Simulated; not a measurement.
# Pb6Tb2, PBE: a self-consistent calculation at fixed positions

Program: an electronic-structure code (development build), plane waves with its own PAW datasets. The cell is a slab in vacuum. It was generated, and needn't be a real material.

## Input

Lengths are in Å, energies in eV and positions fractional. Keys for the starting density, mixing and convergence are left out.

```yaml
crystal:
  lattice:
    - [4.943228, 0.0, 0.0]
    - [-0.176749, -4.676001, 0.0]
    - [0.0, 0.0, 18.62221]
  atoms:
    - { symbol: Pb, position: [0.965865, 0.542895, 0.194393] }
    - { symbol: Pb, position: [0.898645, 0.552712, 0.444602] }
    - { symbol: Pb, position: [0.477149, 0.500222, 0.066116] }
    - { symbol: Pb, position: [0.433604, 0.519435, 0.315255] }
    - { symbol: Pb, position: [0.462108, 0.038527, 0.188135] }
    - { symbol: Pb, position: [0.403379, 0.049543, 0.440503] }
    - { symbol: Tb, position: [0.984199, 0.01693, 0.062349] }
    - { symbol: Tb, position: [0.930983, 0.037994, 0.315779] }
kpoints:
  mp_grid: { grid: [4, 4, 1], shift: [0.5, 0.5, 0.0] }
magnetization:
  spin_polarized: false
scf:
  occupations: { method: fermi_dirac }
  lower_state_search: "off"
hamiltonian:
  pseudopotentials: { kind: paw }
  xc: pbe
basis:
  ecutwfc: 420
```

## Result

- Free energy: -91317.1848 eV per cell, -11414.6481 eV per atom (its zero depends on the PAW datasets)
- Energy extrapolated to zero smearing: -91316.2997 eV per cell
- Valence electrons: 122
- k-points at the start of the run: 8
- Spin: not polarised

Electrons near each atom are the smooth valence density's integral over a sphere (radii in Å: Pb 1.40, Tb 1.40). The spheres may overlap, only waves up to 11 Å⁻¹ are summed, and the values aren't ionic charges.

| Atom | Electrons |
|---|---|
| Pb 1 | 12.09 |
| Pb 2 | 11.98 |
| Pb 3 | 12.07 |
| Pb 4 | 12.10 |
| Pb 5 | 12.09 |
| Pb 6 | 12.00 |
| Tb 7 | 16.82 |
| Tb 8 | 16.89 |

Long-wave Fourier components of the smooth valence density, as its integral over the cell times exp(-iG·r), in electrons:

| h k l | d, Å | Re | Im |
|---|---|---|---|
| 0 0 1 | 18.622 | 1.03 | -77.7 |
| 0 0 2 | 9.311 | 0.68 | 0.04 |
| 0 0 3 | 6.207 | 4.62 | -27.5 |
| 1 0 0 | 4.940 | 8.31 | 2.05 |
| 1 0 1 | 4.775 | 3.79 | -6.50 |
| 1 0 -1 | 4.775 | 0.61 | 3.78 |
| 0 1 0 | 4.676 | 8.55 | -3.37 |
| 0 0 4 | 4.656 | 1.63 | -9.42 |
| 0 1 1 | 4.535 | 0.30 | -6.16 |
| 0 1 -1 | 4.535 | 5.03 | 4.73 |
| 1 0 2 | 4.364 | -1.48 | -0.70 |
| 1 0 -2 | 4.364 | 2.07 | -1.08 |
| 0 1 2 | 4.179 | 1.30 | 0.40 |
| 0 1 -2 | 4.179 | 0.15 | 0.25 |

This state isn't known to be the ground state.
